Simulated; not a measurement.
# SrTiB2O6, r2SCAN +U: a self-consistent calculation at fixed positions

Program: an electronic-structure code (development build), plane waves with its own PAW datasets. The cell is a known structure type with other elements put in, then strained and with its atoms displaced. It was generated, and needn't be a real material.

## Input

Lengths are in Å, energies in eV and positions fractional. Keys for the starting density, mixing and convergence are left out.

```yaml
crystal:
  lattice:
    - [2.48358, 4.40723, 0.015127]
    - [-2.485751, 4.408483, -0.027638]
    - [-2.438506, 1.462051, 5.510943]
  atoms:
    - { symbol: Sr, position: [0.993265, 5.0e-06, 0.997131] }
    - { symbol: Ti, position: [0.497188, 0.997979, 0.503264] }
    - { symbol: B, position: [0.758043, 0.472318, 0.295677] }
    - { symbol: B, position: [0.236616, 0.534871, 0.703393] }
    - { symbol: O, position: [0.08066, 0.280251, 0.290766] }
    - { symbol: O, position: [0.630231, 0.796562, 0.286008] }
    - { symbol: O, position: [0.576808, 0.338682, 0.285933] }
    - { symbol: O, position: [0.920412, 0.712705, 0.709257] }
    - { symbol: O, position: [0.36327, 0.221705, 0.706249] }
    - { symbol: O, position: [0.427154, 0.65295, 0.706914] }
kpoints:
  mp_grid: { grid: [4, 5, 3], shift: [0.5, 0.0, 0.5] }
magnetization:
  spin_polarized: false
scf:
  occupations: { method: methfessel_paxton, width: 0.0256 }
hamiltonian:
  pseudopotentials: { kind: paw }
  xc: r2scan
  hubbard:
    projectors: all-electron-ortho-atomic
    sites: [{ species: Ti, l: d, u_eff: 3.31 }]
    double_counting: amf
basis:
  ecutwfc: 500
```

## Result

- Free energy: -9798.2958 eV per cell, -979.8296 eV per atom (its zero depends on the PAW datasets)
- Energy extrapolated to zero smearing: -9798.2958 eV per cell
- Valence electrons: 64
- k-points at the start of the run: 30
- Spin: not polarised

Electrons near each atom are the smooth valence density's integral over a sphere (radii in Å: Sr 1.40, Ti 1.40, B 1.15, O 0.95). The spheres may overlap, only waves up to 11 Å⁻¹ are summed, and the values aren't ionic charges.

| Atom | Electrons |
|---|---|
| Sr 1 | 7.88 |
| Ti 2 | 12.10 |
| B 3 | 4.98 |
| B 4 | 5.37 |
| O 5 | 5.90 |
| O 6 | 5.92 |
| O 7 | 5.89 |
| O 8 | 5.93 |
| O 9 | 5.95 |
| O 10 | 5.93 |

Eigenvalues of the Hubbard occupation matrices (for one spin):

- Ti 2 3d: 0.14 0.17 0.18 0.29 0.30

Long-wave Fourier components of the smooth valence density, as its integral over the cell times exp(-iG·r), in electrons:

| h k l | d, Å | Re | Im |
|---|---|---|---|
| 0 0 1 | 5.534 | -12.0 | 0.18 |
| 1 1 0 | 4.263 | -9.12 | 0.36 |
| 1 0 0 | 4.202 | -9.49 | 0.06 |
| 0 1 1 | 4.173 | -9.38 | -0.69 |
| 1 1 1 | 3.888 | 5.54 | 0.46 |
| 0 1 0 | 3.864 | 5.70 | -0.17 |
| 1 0 -1 | 3.817 | 5.65 | 0.51 |
| 1 1 -1 | 3.026 | 22.0 | 0.29 |
| 1 0 1 | 3.016 | 21.7 | 0.75 |
| 0 1 2 | 2.972 | 21.5 | 0.68 |
| 0 0 2 | 2.767 | -13.5 | -0.85 |
| 0 1 -1 | 2.656 | 6.35 | 0.59 |
| 1 1 2 | 2.648 | 6.25 | 0.12 |
| 1 0 -2 | 2.617 | 6.25 | -1.01 |

This state isn't known to be the ground state.
